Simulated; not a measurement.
# Cu4Dy3, PBE: a self-consistent calculation at fixed positions

Program: an electronic-structure code (development build), plane waves with its own PAW datasets. The cell is a crystal's, with a point defect. It was generated, and needn't be a real material.

## Input

Lengths are in Å, energies in eV and positions fractional. Keys for the starting density, mixing and convergence are left out.

```yaml
crystal:
  lattice:
    - [3.452436, 2.0e-06, -3.482076]
    - [-0.001228, 6.907898, -0.001232]
    - [3.451274, -0.00123, 3.480914]
  atoms:
    - { symbol: Cu, position: [0.988936, 0.997341, 0.998072] }
    - { symbol: Cu, position: [0.017877, 0.499759, 0.995248] }
    - { symbol: Cu, position: [0.496435, 0.997968, 0.495703] }
    - { symbol: Cu, position: [0.502935, 0.505773, 0.504414] }
    - { symbol: Dy, position: [0.994917, 0.755813, 0.504287] }
    - { symbol: Dy, position: [0.498661, 0.245966, 0.002133] }
    - { symbol: Dy, position: [0.51426, 0.744652, 0.994281] }
kpoints:
  mp_grid: { grid: [4, 3, 4], shift: [0.0, 0.5, 0.0] }
magnetization:
  spin_polarized: false
scf:
  occupations: { method: fermi_dirac }
  lower_state_search: "off"
hamiltonian:
  pseudopotentials: { kind: paw }
  xc: pbe
basis:
  ecutwfc: 420
```

## Result

- Free energy: -58305.6229 eV per cell, -8329.3747 eV per atom (its zero depends on the PAW datasets)
- Energy extrapolated to zero smearing: -58304.4279 eV per cell
- Valence electrons: 136
- k-points at the start of the run: 26
- Spin: not polarised

Electrons near each atom are the smooth valence density's integral over a sphere (radii in Å: Cu 1.40, Dy 1.40). The spheres may overlap, only waves up to 11 Å⁻¹ are summed, and the values aren't ionic charges.

| Atom | Electrons |
|---|---|
| Cu 1 | 18.32 |
| Cu 2 | 18.31 |
| Cu 3 | 18.33 |
| Cu 4 | 18.33 |
| Dy 5 | 17.86 |
| Dy 6 | 17.84 |
| Dy 7 | 17.92 |

Long-wave Fourier components of the smooth valence density, as its integral over the cell times exp(-iG·r), in electrons:

| h k l | d, Å | Re | Im |
|---|---|---|---|
| 0 1 0 | 6.908 | 0.51 | 19.1 |
| 1 0 0 | 4.903 | -16.4 | 1.07 |
| 0 0 1 | 4.902 | 16.3 | 1.55 |
| 0 1 -1 | 3.998 | 0.49 | -14.2 |
| 1 -1 0 | 3.998 | 2.69 | -12.1 |
| 1 1 0 | 3.998 | -1.26 | 16.6 |
| 0 1 1 | 3.997 | -1.83 | -16.6 |
| 1 0 -1 | 3.482 | 20.1 | -0.61 |
| 0 2 0 | 3.454 | 20.3 | -0.78 |
| 1 0 1 | 3.452 | 20.0 | 0.78 |
| 1 1 -1 | 3.109 | -1.40 | -9.07 |
| 1 -1 -1 | 3.108 | 0.93 | 14.4 |
| 1 -1 1 | 3.088 | 0.21 | 15.6 |
| 1 1 1 | 3.087 | -0.93 | -7.94 |

This state isn't known to be the ground state.
